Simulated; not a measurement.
# Ru4F12, PBE +U: a self-consistent calculation at fixed positions

Program: an electronic-structure code (development build), plane waves with its own PAW datasets. The cell is strained, with displaced atoms. It was generated, and needn't be a real material.

## Input

Lengths are in Å, energies in eV and positions fractional. Keys for the starting density, mixing and convergence are left out.

```yaml
crystal:
  lattice:
    - [4.290071, -6.076054, -4.031805]
    - [-0.043087, 2.701387, -3.909209]
    - [3.051658, 1.706779, 4.040509]
  atoms:
    - { symbol: Ru, position: [0.009878, 0.994971, 0.974839], spin: 2.0 }
    - { symbol: Ru, position: [0.479977, 0.482192, 0.985887], spin: 2.0 }
    - { symbol: Ru, position: [0.255919, 0.7618, 0.509962], spin: 2.0 }
    - { symbol: Ru, position: [0.72233, 0.20996, 0.463941], spin: 2.0 }
    - { symbol: F, position: [0.458043, 0.050405, 0.773456] }
    - { symbol: F, position: [0.951523, 0.554843, 0.753068] }
    - { symbol: F, position: [0.121747, 0.07545, 0.760103] }
    - { symbol: F, position: [0.645191, 0.537948, 0.761118] }
    - { symbol: F, position: [0.296819, 0.54812, 0.727837] }
    - { symbol: F, position: [0.803461, 0.073818, 0.760739] }
    - { symbol: F, position: [0.046399, 0.48676, 0.242522] }
    - { symbol: F, position: [0.552398, 0.959367, 0.246078] }
    - { symbol: F, position: [0.37481, 0.475542, 0.244597] }
    - { symbol: F, position: [0.868939, 0.936224, 0.218308] }
    - { symbol: F, position: [0.188596, 0.938262, 0.252773] }
    - { symbol: F, position: [0.695805, 0.434488, 0.249016] }
kpoints:
  mp_grid: { grid: [3, 4, 4], shift: [0.5, 0.0, 0.0] }
magnetization:
  spin_polarized: true
scf:
  occupations: { method: fermi_dirac }
hamiltonian:
  pseudopotentials: { kind: paw }
  xc: pbe
  hubbard:
    sites: [{ species: Ru, l: d, u_eff: 1.2 }]
    projectors: all-electron-ortho-atomic
basis:
  ecutwfc: 420
```

## Result

- Free energy: -33197.6384 eV per cell, -2074.8524 eV per atom (its zero depends on the PAW datasets)
- Energy extrapolated to zero smearing: -33197.5564 eV per cell
- Valence electrons: 148
- k-points at the start of the run: 26
- Spin: collinear
- Total spin moment of the cell: about 4.0 μB

Electrons near each atom are the smooth valence density's integral over a sphere (radii in Å: Ru 1.40, F 0.96). The spheres may overlap, only waves up to 11 Å⁻¹ are summed, and the values aren't ionic charges. The spin moments are the program's own, from other spheres that don't overlap.

| Atom | Electrons | Spin moment, μB |
|---|---|---|
| Ru 1 | 15.91 | 0.60 |
| Ru 2 | 15.99 | 0.32 |
| Ru 3 | 16.10 | 0.51 |
| Ru 4 | 16.72 | 0.55 |
| F 5 | 6.88 | 0.05 |
| F 6 | 6.78 | 0.04 |
| F 7 | 6.77 | 0.05 |
| F 8 | 6.71 | 0.02 |
| F 9 | 6.87 | 0.08 |
| F 10 | 6.80 | 0.06 |
| F 11 | 6.76 | 0.04 |
| F 12 | 7.08 | 0.14 |
| F 13 | 6.80 | 0.03 |
| F 14 | 6.68 | 0.03 |
| F 15 | 6.84 | 0.09 |
| F 16 | 6.79 | 0.04 |

Long-wave Fourier components of the smooth valence density, as its integral over the cell times exp(-iG·r), in electrons:

| h k l | d, Å | Re | Im |
|---|---|---|---|
| 1 0 0 | 7.937 | -1.76 | -1.53 |
| 1 0 -1 | 4.657 | -0.44 | -1.89 |
| 0 0 1 | 4.488 | 3.47 | 1.02 |
| 0 1 -1 | 4.215 | -2.51 | -2.04 |
| 0 1 0 | 4.184 | 2.27 | -0.31 |
| 1 -1 0 | 4.013 | -0.72 | -1.39 |
| 2 0 0 | 3.969 | -0.26 | -2.81 |
| 1 1 -1 | 3.963 | -5.89 | 0.14 |
| 2 0 -1 | 3.668 | 49.3 | 1.74 |
| 1 -1 1 | 3.521 | 43.3 | 3.22 |
| 1 1 0 | 3.452 | 43.1 | 7.34 |
| 1 0 1 | 3.432 | 5.27 | 2.09 |
| 2 -1 0 | 3.181 | 4.11 | -4.65 |
| 2 1 -1 | 3.119 | 4.61 | -4.89 |

This state isn't known to be the ground state.
